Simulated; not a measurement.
# Ba2Ti2O6, PBE: a self-consistent calculation at fixed positions

Program: an electronic-structure code (development build), plane waves with its own PAW datasets. The cell matches entry 9014230 of the Crystallography Open Database, at 1.049 times its volume per atom.

## Input

Lengths are in Å, energies in eV and positions fractional. Keys for the starting density, mixing and convergence are left out.

```yaml
crystal:
  lattice:
    - [4.06741415, 0.0, 0.0]
    - [0.0113582, 4.06739383, 0.0]
    - [0.0227164, 0.02265544, 8.13476735]
  atoms:
    - { symbol: Ba, position: [0.0, 0.0, 0.0] }
    - { symbol: Ba, position: [0.0, 0.0, 0.5] }
    - { symbol: Ti, position: [0.488, 0.488, 0.244] }
    - { symbol: Ti, position: [0.488, 0.488, 0.744] }
    - { symbol: O, position: [0.5116, 0.5116, 0.00975] }
    - { symbol: O, position: [0.5116, 0.5116, 0.50975] }
    - { symbol: O, position: [0.0195, 0.5116, 0.2558] }
    - { symbol: O, position: [0.0195, 0.5116, 0.7558] }
    - { symbol: O, position: [0.5116, 0.0195, 0.2558] }
    - { symbol: O, position: [0.5116, 0.0195, 0.7558] }
kpoints:
  mp_grid: { grid: [5, 5, 3], shift: [0.0, 0.0, 0.5] }
magnetization:
  spin_polarized: false
scf:
  occupations: { method: gaussian, width: 0.0142 }
hamiltonian:
  pseudopotentials: { kind: paw }
  xc: pbe
basis:
  ecutwfc: 420
```

## Result

- Free energy: -20319.2216 eV per cell, -2031.9222 eV per atom (its zero depends on the PAW datasets)
- Energy extrapolated to zero smearing: -20319.2216 eV per cell
- Valence electrons: 80
- k-points at the start of the run: 24
- Spin: not polarised

Electrons near each atom are the smooth valence density's integral over a sphere (radii in Å: Ba 1.40, Ti 1.40, O 0.95). The spheres may overlap, only waves up to 11 Å⁻¹ are summed, and the values aren't ionic charges.

| Atom | Electrons |
|---|---|
| Ba 1 | 7.41 |
| Ba 2 | 7.41 |
| Ti 3 | 11.66 |
| Ti 4 | 11.66 |
| O 5 | 5.68 |
| O 6 | 5.68 |
| O 7 | 5.68 |
| O 8 | 5.68 |
| O 9 | 5.68 |
| O 10 | 5.68 |

Long-wave Fourier components of the smooth valence density, as its integral over the cell times exp(-iG·r), in electrons:

| h k l | d, Å | Re | Im |
|---|---|---|---|
| 0 0 2 | 4.067 | -17.1 | -1.11 |
| 1 0 0 | 4.067 | -17.1 | -1.11 |
| 0 1 0 | 4.067 | -17.1 | -1.11 |
| 1 0 2 | 2.880 | 11.5 | 4.33 |
| 0 1 2 | 2.880 | 11.5 | 4.33 |
| 1 1 0 | 2.880 | 11.5 | 4.33 |
| 1 0 -2 | 2.872 | 11.4 | 0.00 |
| 0 1 -2 | 2.872 | 11.4 | 0.00 |
| 1 -1 0 | 2.872 | 11.4 | 0.00 |
| 1 1 2 | 2.355 | 14.0 | -8.62 |
| 1 -1 2 | 2.346 | 14.3 | -2.89 |
| 1 -1 -2 | 2.346 | 14.3 | 2.89 |
| 1 1 -2 | 2.346 | 14.3 | -2.89 |
| 0 0 4 | 2.034 | 29.9 | -1.89 |

This state isn't known to be the ground state.
